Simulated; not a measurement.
# Sn2PrNi2, r2SCAN: a self-consistent calculation at fixed positions

Program: an electronic-structure code (development build), plane waves with its own PAW datasets. The cell is a crystal's, with a point defect. It was generated, and needn't be a real material.

## Input

Lengths are in Å, energies in eV and positions fractional. Keys for the starting density, mixing and convergence are left out.

```yaml
crystal:
  lattice:
    - [-0.026573, 4.579741, -0.015318]
    - [4.520213, -0.026573, 0.005158]
    - [2.240783, 2.294515, -5.336487]
  atoms:
    - { symbol: Sn, position: [0.378198, 0.371443, 0.254202] }
    - { symbol: Sn, position: [0.62252, 0.636729, 0.74798] }
    - { symbol: Pr, position: [0.998263, 0.992478, 0.990352] }
    - { symbol: Ni, position: [0.72659, 0.245247, 0.51905] }
    - { symbol: Ni, position: [0.265524, 0.755383, 0.477619] }
kpoints:
  mp_grid: { grid: [4, 4, 4], shift: [0.5, 0.0, 0.0] }
magnetization:
  spin_polarized: false
scf:
  occupations: { method: fermi_dirac }
  lower_state_search: standard
hamiltonian:
  pseudopotentials: { kind: paw }
  xc: r2scan
basis:
  ecutwfc: 500
```

## Result

- Free energy: -30717.0334 eV per cell, -6143.4067 eV per atom (its zero depends on the PAW datasets)
- Energy extrapolated to zero smearing: -30716.8249 eV per cell
- Valence electrons: 77
- k-points at the start of the run: 32
- Spin: not polarised

Electrons near each atom are the smooth valence density's integral over a sphere (radii in Å: Sn 1.40, Pr 1.40, Ni 1.38). The spheres may overlap, only waves up to 11 Å⁻¹ are summed, and the values aren't ionic charges.

| Atom | Electrons |
|---|---|
| Sn 1 | 12.45 |
| Sn 2 | 12.44 |
| Pr 3 | 10.25 |
| Ni 4 | 17.50 |
| Ni 5 | 17.50 |

Long-wave Fourier components of the smooth valence density, as its integral over the cell times exp(-iG·r), in electrons:

| h k l | d, Å | Re | Im |
|---|---|---|---|
| 0 0 1 | 5.331 | -23.4 | 0.25 |
| 1 0 1 | 4.218 | -6.30 | 0.70 |
| 1 0 0 | 4.198 | -10.6 | 0.03 |
| 0 1 0 | 4.165 | -4.86 | 0.74 |
| 0 1 1 | 4.158 | -3.96 | 1.38 |
| 1 -1 0 | 3.236 | -4.75 | -0.58 |
| 1 1 1 | 3.198 | -4.98 | -0.82 |
| 1 0 2 | 2.817 | 20.2 | 0.65 |
| 1 0 -1 | 2.799 | 22.4 | -0.10 |
| 0 1 -1 | 2.797 | 12.2 | -0.23 |
| 0 1 2 | 2.791 | 9.60 | 0.31 |
| 1 -1 1 | 2.774 | 29.8 | 1.07 |
| 1 -1 -1 | 2.759 | 31.1 | -0.04 |
| 1 1 2 | 2.746 | 30.5 | 2.01 |

This state isn't known to be the ground state.
